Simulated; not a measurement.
# La2Au2O4, a composed functional: a self-consistent calculation at fixed positions

Program: an electronic-structure code (development build), plane waves with its own PAW datasets. The cell is a known structure type with other elements put in, at an estimated volume. It was generated, and needn't be a real material.

## Input

Lengths are in Å, energies in eV and positions fractional. Keys for the starting density, mixing and convergence are left out.

```yaml
crystal:
  lattice:
    - [4.159509, 0.0, 0.0]
    - [2.079755, -6.071735, 0.0]
    - [0.0, 0.0, -6.070133]
  atoms:
    - { symbol: La, position: [0.312, 0.376, 0.75] }
    - { symbol: La, position: [0.688, 0.624, 0.25] }
    - { symbol: Au, position: [0.984, 0.032, 0.75] }
    - { symbol: Au, position: [0.016, 0.968, 0.25] }
    - { symbol: O, position: [0.118, 0.764, 0.0] }
    - { symbol: O, position: [0.882, 0.236, 0.5] }
    - { symbol: O, position: [0.882, 0.236, 0.0] }
    - { symbol: O, position: [0.118, 0.764, 0.5] }
kpoints:
  mp_grid: { grid: [3, 2, 2], shift: [0, 0, 0] }
magnetization:
  spin_polarized: false
scf:
  occupations: { method: fermi_dirac }
hamiltonian:
  pseudopotentials: { kind: paw }
  xc:
    exchange: pbe
    correlation: pbe
    exx: [{ coeff: 0.245, omega: 1.167 }, { coeff: 0.086 }]
basis:
  ecutwfc: 420
```

## Result

The hybrid ran on the mesh above. Its free energy and density were then corrected to a 5×3×3 mesh, by adding the change that a PBE run showed between the two meshes.

- Free energy: -41074.6130 eV per cell, -5134.3266 eV per atom (its zero depends on the PAW datasets)
- Valence electrons: 84
- k-points at the start of the run: 8
- Spin: not polarised

Electrons near each atom are the smooth valence density's integral over a sphere (radii in Å: La 1.40, Au 1.40, O 0.95). The spheres may overlap, only waves up to 11 Å⁻¹ are summed, and the values aren't ionic charges.

| Atom | Electrons |
|---|---|
| La 1 | 8.10 |
| La 2 | 8.10 |
| Au 3 | 18.32 |
| Au 4 | 18.32 |
| O 5 | 5.66 |
| O 6 | 5.66 |
| O 7 | 5.66 |
| O 8 | 5.66 |

Long-wave Fourier components of the smooth valence density, as its integral over the cell times exp(-iG·r), in electrons:

| h k l | d, Å | Re | Im |
|---|---|---|---|
| 0 1 0 | 6.072 | 23.1 | 0.00 |
| 0 1 1 | 4.293 | 14.8 | 0.00 |
| 0 1 -1 | 4.293 | -14.8 | 0.00 |
| 1 1 0 | 3.935 | 38.9 | 0.00 |
| 1 0 0 | 3.935 | 38.9 | 0.00 |
| 1 1 1 | 3.302 | -6.02 | 0.00 |
| 1 1 -1 | 3.302 | 6.02 | 0.00 |
| 1 0 1 | 3.302 | 6.03 | 0.00 |
| 1 0 -1 | 3.302 | -6.03 | 0.00 |
| 0 2 0 | 3.036 | 3.81 | 0.00 |
| 0 0 2 | 3.035 | -13.8 | 0.00 |
| 1 2 0 | 2.901 | 17.7 | 0.00 |
| 1 -1 0 | 2.901 | 17.7 | 0.00 |
| 0 2 1 | 2.715 | 1.73 | 0.00 |

This state isn't known to be the ground state.
